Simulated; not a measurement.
# Na3SO4F, PBE: a self-consistent calculation at fixed positions

Program: an electronic-structure code (development build), plane waves with its own PAW datasets. The cell matches entry 9000296 of the Crystallography Open Database, at 0.988 times its volume per atom. It carries a charge of +1 e.

## Input

Lengths are in Å, energies in eV and positions fractional. Keys for the starting density, mixing and convergence are left out.

```yaml
crystal:
  lattice:
    - [4.825997, 0.0, 0.0]
    - [-0.151592, 4.823617, 0.0]
    - [-0.151592, -0.156432, 4.821077]
  atoms:
    - { symbol: Na, position: [0.5, 0.5, 0.0], spin: 0.1111 }
    - { symbol: Na, position: [0.0, 0.5, 0.5], spin: 0.1111 }
    - { symbol: Na, position: [0.5, 0.0, 0.5], spin: 0.1111 }
    - { symbol: S, position: [0.496, 0.496, 0.496], spin: 0.1111 }
    - { symbol: O, position: [0.315, 0.315, 0.315], spin: 0.1111 }
    - { symbol: O, position: [0.671, 0.671, 0.325], spin: 0.1111 }
    - { symbol: O, position: [0.325, 0.671, 0.671], spin: 0.1111 }
    - { symbol: O, position: [0.671, 0.325, 0.671], spin: 0.1111 }
    - { symbol: F, position: [0.0, 0.0, 0.0], spin: 0.1111 }
kpoints:
  mp_grid: { grid: [4, 4, 4], shift: [0.5, 0.5, 0.5] }
magnetization:
  spin_polarized: true
scf:
  occupations: { method: fermi_dirac, width: 0.0585 }
hamiltonian:
  pseudopotentials: { kind: paw }
  xc: pbe
basis:
  ecutwfc: 420
total_charge: 1.0
```

## Result

- Free energy: -8439.6455 eV per cell, -937.7384 eV per atom (its zero depends on the PAW datasets)
- Energy extrapolated to zero smearing: -8439.6183 eV per cell
- Valence electrons: 63
- k-points at the start of the run: 10
- Spin: collinear
- Total spin moment of the cell: about 0.9 μB

Electrons near each atom are the smooth valence density's integral over a sphere (radii in Å: Na 1.40, S 1.32, O 0.95, F 0.96). The spheres may overlap, only waves up to 11 Å⁻¹ are summed, and the values aren't ionic charges. The spin moments are the program's own, from other spheres that don't overlap.

| Atom | Electrons | Spin moment, μB |
|---|---|---|
| Na 1 | 9.46 | 0.00 |
| Na 2 | 9.46 | 0.00 |
| Na 3 | 9.46 | 0.00 |
| S 4 | 10.68 | 0.00 |
| O 5 | 6.01 | 0.04 |
| O 6 | 6.03 | 0.03 |
| O 7 | 6.03 | 0.03 |
| O 8 | 6.03 | 0.03 |
| F 9 | 6.33 | 0.76 |

Long-wave Fourier components of the smooth valence density, as the integral over the cell of the density times exp(-iG·r), in electrons:

| h k l | d, Å | Re | Im |
|---|---|---|---|
| 0 0 1 | 4.821 | -15.1 | -0.37 |
| 0 1 0 | 4.821 | -15.1 | -0.37 |
| 1 0 0 | 4.821 | -15.1 | -0.37 |
| 0 1 -1 | 3.466 | 5.69 | 0.00 |
| 1 0 -1 | 3.466 | 5.69 | 0.00 |
| 1 -1 0 | 3.466 | 5.69 | 0.00 |
| 1 0 1 | 3.355 | 5.16 | -0.16 |
| 1 1 0 | 3.355 | 5.16 | -0.16 |
| 0 1 1 | 3.355 | 5.16 | -0.16 |
| 1 1 -1 | 2.814 | 21.3 | -12.2 |
| 1 -1 1 | 2.814 | 21.3 | -12.2 |
| 1 -1 -1 | 2.814 | 21.3 | 12.2 |
| 1 1 1 | 2.697 | 20.1 | 12.2 |
| 0 0 2 | 2.410 | 15.3 | -0.44 |

This state isn't known to be the ground state.
